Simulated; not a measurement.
# Hg2CuHf, PBE: a self-consistent calculation at fixed positions

Program: an electronic-structure code (development build), plane waves with its own PAW datasets. The cell is a known structure type with other elements put in, then strained and with its atoms displaced. It was generated, and needn't be a real material.

## Input

Lengths are in Å, energies in eV and positions fractional. Keys for the starting density, mixing and convergence are left out.

```yaml
crystal:
  lattice:
    - [0.018917, 3.47312, 3.449233]
    - [3.497781, 0.017209, 3.450942]
    - [3.512644, 3.489691, 0.002346]
  atoms:
    - { symbol: Hg, position: [0.732036, 0.785825, 0.729695] }
    - { symbol: Cu, position: [0.361812, 0.489519, 0.537171] }
    - { symbol: Hf, position: [0.246064, 0.305803, 0.205446] }
    - { symbol: Hg, position: [0.061305, 0.048256, 0.967306] }
kpoints:
  mp_grid: { grid: [5, 5, 5], shift: [0.0, 0.5, 0.5] }
magnetization:
  spin_polarized: false
scf:
  occupations: { method: fermi_dirac }
  lower_state_search: "off"
hamiltonian:
  pseudopotentials: { kind: paw }
  xc: pbe
basis:
  ecutwfc: 420
```

## Result

- Free energy: -49971.9056 eV per cell, -12492.9764 eV per atom (its zero depends on the PAW datasets)
- Energy extrapolated to zero smearing: -49971.8747 eV per cell
- Valence electrons: 85
- k-points at the start of the run: 63
- Spin: not polarised

Electrons near each atom are the smooth valence density's integral over a sphere (radii in Å: Hg 1.40, Cu 1.40, Hf 1.40). The spheres may overlap, only waves up to 11 Å⁻¹ are summed, and the values aren't ionic charges.

| Atom | Electrons |
|---|---|
| Hg 1 | 18.63 |
| Cu 2 | 18.57 |
| Hf 3 | 23.77 |
| Hg 4 | 18.80 |

Long-wave Fourier components of the smooth valence density, as its integral over the cell times exp(-iG·r), in electrons:

| h k l | d, Å | Re | Im |
|---|---|---|---|
| 1 1 1 | 4.024 | 2.21 | -12.5 |
| 0 0 1 | 4.021 | 2.75 | 2.46 |
| 0 1 0 | 3.998 | -5.31 | -9.77 |
| 1 0 0 | 3.995 | 2.34 | -23.2 |
| 0 1 1 | 3.496 | -3.59 | -1.26 |
| 1 0 1 | 3.473 | -5.34 | -2.30 |
| 1 1 0 | 3.449 | -11.7 | 11.2 |
| 1 1 2 | 2.476 | 46.3 | 8.01 |
| 1 2 1 | 2.457 | 40.3 | -5.99 |
| 1 0 -1 | 2.454 | 39.0 | 2.07 |
| 1 -1 0 | 2.452 | 42.8 | 17.4 |
| 2 1 1 | 2.447 | 31.5 | 6.27 |
| 0 1 -1 | 2.447 | 42.9 | -13.3 |
| 1 2 2 | 2.110 | -3.97 | -15.0 |

This state isn't known to be the ground state.
